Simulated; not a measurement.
# Na4O8Co2Ge2, a composed functional: a self-consistent calculation at fixed positions

Program: an electronic-structure code (development build), plane waves with its own PAW datasets. The cell is strained, with displaced atoms. It was generated, and needn't be a real material.

## Input

Lengths are in Å, energies in eV and positions fractional. Keys for the starting density, mixing and convergence are left out.

```yaml
crystal:
  lattice:
    - [5.291144, 0.009978, 0.056727]
    - [0.012429, 7.117891, 0.007539]
    - [0.059689, 0.005897, 5.479026]
  atoms:
    - { symbol: Na, position: [0.479009, 0.26926, 0.33993] }
    - { symbol: Na, position: [0.002285, 0.74412, 0.665914] }
    - { symbol: O, position: [0.904839, 0.216643, 0.363887] }
    - { symbol: O, position: [0.434591, 0.730578, 0.599555] }
    - { symbol: O, position: [0.402669, 0.538972, 0.165186] }
    - { symbol: O, position: [0.930048, 0.062507, 0.849543] }
    - { symbol: O, position: [0.365819, 0.951342, 0.223166] }
    - { symbol: O, position: [0.882703, 0.433508, 0.788604] }
    - { symbol: Na, position: [0.990836, 0.477891, 0.181112] }
    - { symbol: Na, position: [0.481652, 0.001449, 0.823193] }
    - { symbol: Co, position: [0.995839, 0.998794, 0.18132] }
    - { symbol: Co, position: [0.509019, 0.514393, 0.795109] }
    - { symbol: O, position: [0.820421, 0.740584, 0.2957] }
    - { symbol: O, position: [0.359235, 0.281991, 0.736869] }
    - { symbol: Ge, position: [0.005257, 0.244762, 0.709244] }
    - { symbol: Ge, position: [0.509376, 0.736282, 0.31682] }
kpoints:
  mp_grid: { grid: [4, 3, 4], shift: [0.0, 0.5, 0.5] }
magnetization:
  spin_polarized: false
scf:
  occupations: { method: fermi_dirac }
  lower_state_search: "off"
hamiltonian:
  pseudopotentials: { kind: paw }
  xc: { exchange: r2scan, correlation: pbe }
basis:
  ecutwfc: 500
```

## Result

- Free energy: -29369.1893 eV per cell, -1835.5743 eV per atom (its zero depends on the PAW datasets)
- Energy extrapolated to zero smearing: -29368.9934 eV per cell
- Valence electrons: 146
- k-points at the start of the run: 24
- Spin: not polarised

Electrons near each atom are the smooth valence density's integral over a sphere (radii in Å: Na 1.40, O 0.95, Co 1.39, Ge 1.40). The spheres may overlap, only waves up to 11 Å⁻¹ are summed, and the values aren't ionic charges.

| Atom | Electrons |
|---|---|
| Na 1 | 8.48 |
| Na 2 | 8.37 |
| O 3 | 5.70 |
| O 4 | 5.98 |
| O 5 | 5.80 |
| O 6 | 6.00 |
| O 7 | 5.76 |
| O 8 | 5.99 |
| Na 9 | 8.64 |
| Na 10 | 8.47 |
| Co 11 | 16.76 |
| Co 12 | 16.83 |
| O 13 | 5.89 |
| O 14 | 5.76 |
| Ge 15 | 15.91 |
| Ge 16 | 16.10 |

Long-wave Fourier components of the smooth valence density, as its integral over the cell times exp(-iG·r), in electrons:

| h k l | d, Å | Re | Im |
|---|---|---|---|
| 0 1 0 | 7.118 | -2.95 | -0.96 |
| 0 0 1 | 5.478 | -0.60 | 0.20 |
| 1 0 0 | 5.290 | -0.70 | 0.29 |
| 0 1 1 | 4.346 | 19.0 | -19.1 |
| 0 1 -1 | 4.337 | -12.9 | 10.4 |
| 1 1 0 | 4.253 | 17.7 | -20.8 |
| 1 -1 0 | 4.239 | 20.7 | 16.2 |
| 1 0 1 | 3.847 | 6.47 | -4.13 |
| 1 0 -1 | 3.765 | 3.89 | 2.61 |
| 0 2 0 | 3.559 | 2.71 | -2.89 |
| 1 1 1 | 3.390 | 6.04 | 2.50 |
| 1 -1 1 | 3.379 | 4.86 | -3.51 |
| 1 1 -1 | 3.330 | 3.52 | 1.61 |
| 1 -1 -1 | 3.326 | 3.39 | -0.63 |

This state isn't known to be the ground state.
